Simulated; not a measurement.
# CdCrF6, r2SCAN +U with spin-orbit coupling: a self-consistent calculation at fixed positions

Program: an electronic-structure code (development build), plane waves with its own PAW datasets. The cell matches entry 1525283 of the Crystallography Open Database, at 1.003 times its volume per atom.

## Input

Lengths are in Å, energies in eV and positions fractional. Keys for the starting density, mixing and convergence are left out.

```yaml
crystal:
  lattice:
    - [2.5722, 4.45518, 0.0]
    - [-2.5722, 4.45518, 0.0]
    - [0.0, -2.97012, 4.695686]
  atoms:
    - { symbol: Cd, position: [0.5, 0.5, 0.5] }
    - { symbol: Cr, position: [0.0, 0.0, 0.0], spin: 3, spin_axis: [0.5, 0.86603, 0.0] }
    - { symbol: F, position: [0.22, 0.63, 0.775] }
    - { symbol: F, position: [0.925, 0.22, 0.775] }
    - { symbol: F, position: [0.63, 0.925, 0.775] }
    - { symbol: F, position: [0.78, 0.37, 0.225] }
    - { symbol: F, position: [0.075, 0.78, 0.225] }
    - { symbol: F, position: [0.37, 0.075, 0.225] }
kpoints:
  mp_grid: { grid: [4, 4, 4], shift: [0.0, 0.0, 0.0] }
magnetization:
  noncollinear: true
  spin_orbit: true
scf:
  occupations: { method: fermi_dirac, width: 0.1211 }
hamiltonian:
  pseudopotentials: { kind: paw_fr }
  xc: r2scan
  hubbard:
    projectors: all-electron-ortho-atomic
    sites: [{ species: Cr, l: d, u_eff: 2.61 }]
basis:
  ecutwfc: 500
```

## Result

- Free energy: -16501.9382 eV per cell, -2062.7423 eV per atom (its zero depends on the PAW datasets)
- Energy extrapolated to zero smearing: -16501.9373 eV per cell
- Valence electrons: 76
- k-points at the start of the run: 36
- Spin: spinor wavefunctions
- Total spin moment of the cell: about (1.0, 1.7, 0.0) μB

Electrons near each atom are the smooth valence density's integral over a sphere (radii in Å: Cd 1.40, Cr 1.40, F 0.96). The spheres may overlap, only waves up to 11 Å⁻¹ are summed, and the values aren't ionic charges. The spin moments are the program's own, under a smooth weight round each atom that overlaps its neighbours', so an atom can show some of a neighbour's spin and they needn't add up to the total.

| Atom | Electrons | Spin moment (x, y, z), μB |
|---|---|---|
| Cd 1 | 18.54 | 0.00, 0.00, 0.00 |
| Cr 2 | 14.78 | 0.93, 1.60, 0.00 |
| F 3 | 6.74 | 0.06, 0.11, 0.00 |
| F 4 | 6.74 | 0.06, 0.11, 0.00 |
| F 5 | 6.74 | 0.06, 0.11, 0.00 |
| F 6 | 6.74 | 0.06, 0.11, 0.00 |
| F 7 | 6.74 | 0.06, 0.11, 0.00 |
| F 8 | 6.74 | 0.06, 0.11, 0.00 |

Eigenvalues of the Hubbard occupation matrices (spin and orbital together):

- Cr 2 3d: 0.13 0.13 0.17 0.27 0.28 0.28 0.34 0.34 0.96 0.96

Long-wave Fourier components of the smooth valence density, as its integral over the cell times exp(-iG·r), in electrons:

| h k l | d, Å | Re | Im |
|---|---|---|---|
| 0 0 1 | 4.696 | 0.74 | 0.00 |
| 0 1 0 | 4.248 | -0.24 | 0.00 |
| 1 0 0 | 4.248 | -0.24 | 0.00 |
| 1 1 -1 | 4.248 | -0.24 | 0.00 |
| 0 1 -1 | 3.765 | 28.4 | 0.00 |
| 1 0 -1 | 3.765 | 28.4 | 0.00 |
| 1 1 0 | 3.765 | 28.4 | 0.00 |
| 0 1 1 | 2.763 | 19.9 | 0.00 |
| 1 0 1 | 2.763 | 19.9 | 0.00 |
| 1 1 -2 | 2.763 | 19.9 | 0.00 |
| 1 -1 0 | 2.572 | 6.21 | 0.00 |
| 1 2 -1 | 2.572 | 6.21 | 0.00 |
| 2 1 -1 | 2.572 | 6.21 | 0.00 |
| 0 1 -2 | 2.381 | -6.57 | 0.00 |

This state isn't known to be the ground state.
